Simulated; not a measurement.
# AuCrS2, r2SCAN +U: a self-consistent calculation at fixed positions

Program: an electronic-structure code (development build), plane waves with its own PAW datasets. The cell is strained, with displaced atoms. It was generated, and needn't be a real material.

## Input

Lengths are in Å, energies in eV and positions fractional. Keys for the starting density, mixing and convergence are left out.

```yaml
crystal:
  lattice:
    - [1.729202, 2.864604, 0.015944]
    - [-1.763919, 2.884648, 0.065504]
    - [-1.854166, 1.064838, 7.286027]
  atoms:
    - { symbol: Au, position: [0.827343, 0.352101, 0.500633] }
    - { symbol: Cr, position: [0.33573, 0.343646, 0.996718] }
    - { symbol: S, position: [0.937588, 0.11341, 0.818464] }
    - { symbol: S, position: [0.729642, 0.542908, 0.181705] }
kpoints:
  mp_grid: { grid: [6, 6, 3], shift: [0.0, 0.0, 0.5] }
magnetization:
  spin_polarized: true
scf:
  occupations: { method: fermi_dirac }
hamiltonian:
  pseudopotentials: { kind: paw }
  xc: r2scan
  hubbard:
    projectors: all-electron-ortho-atomic
    sites: [{ species: Cr, l: d, u_eff: 2.11 }]
basis:
  ecutwfc: 500
```

## Result

- Free energy: -18359.4496 eV per cell, -4589.8624 eV per atom (its zero depends on the PAW datasets)
- Energy extrapolated to zero smearing: -18359.4490 eV per cell
- Valence electrons: 45
- k-points at the start of the run: 56
- Spin: collinear
- Total spin moment of the cell: about 3.0 μB

Electrons near each atom are the smooth valence density's integral over a sphere (radii in Å: Au 1.40, Cr 1.40, S 1.32). The spheres may overlap, only waves up to 11 Å⁻¹ are summed, and the values aren't ionic charges. The spin moments are the program's own, from other spheres that don't overlap.

| Atom | Electrons | Spin moment, μB |
|---|---|---|
| Au 1 | 17.90 | -0.01 |
| Cr 2 | 13.56 | 2.76 |
| S 3 | 5.64 | -0.08 |
| S 4 | 5.60 | -0.08 |

Eigenvalues of the Hubbard occupation matrices (spin up; spin down):

- Cr 2 3d: 0.48 0.49 0.98 0.98 0.99; 0.05 0.07 0.08 0.29 0.30

Long-wave Fourier components of the smooth valence density, as its integral over the cell times exp(-iG·r), in electrons:

| h k l | d, Å | Re | Im |
|---|---|---|---|
| 0 0 1 | 7.243 | -0.17 | 0.33 |
| 0 0 2 | 3.622 | 19.5 | 0.32 |
| 0 1 1 | 2.987 | 3.94 | 5.09 |
| 1 0 0 | 2.938 | 2.64 | 5.69 |
| 1 0 -1 | 2.872 | -10.6 | -18.6 |
| 0 1 0 | 2.863 | -12.2 | -17.4 |
| 1 1 0 | 2.839 | 2.81 | -4.97 |
| 1 1 1 | 2.797 | -9.28 | 18.9 |
| 0 1 2 | 2.669 | -9.04 | -12.4 |
| 1 0 1 | 2.595 | -7.20 | -13.2 |
| 1 1 -1 | 2.512 | -5.87 | 13.5 |
| 1 0 -2 | 2.463 | -1.71 | -1.17 |
| 1 1 2 | 2.428 | -1.46 | 1.30 |
| 0 1 -1 | 2.425 | -0.49 | -1.82 |

This state isn't known to be the ground state.
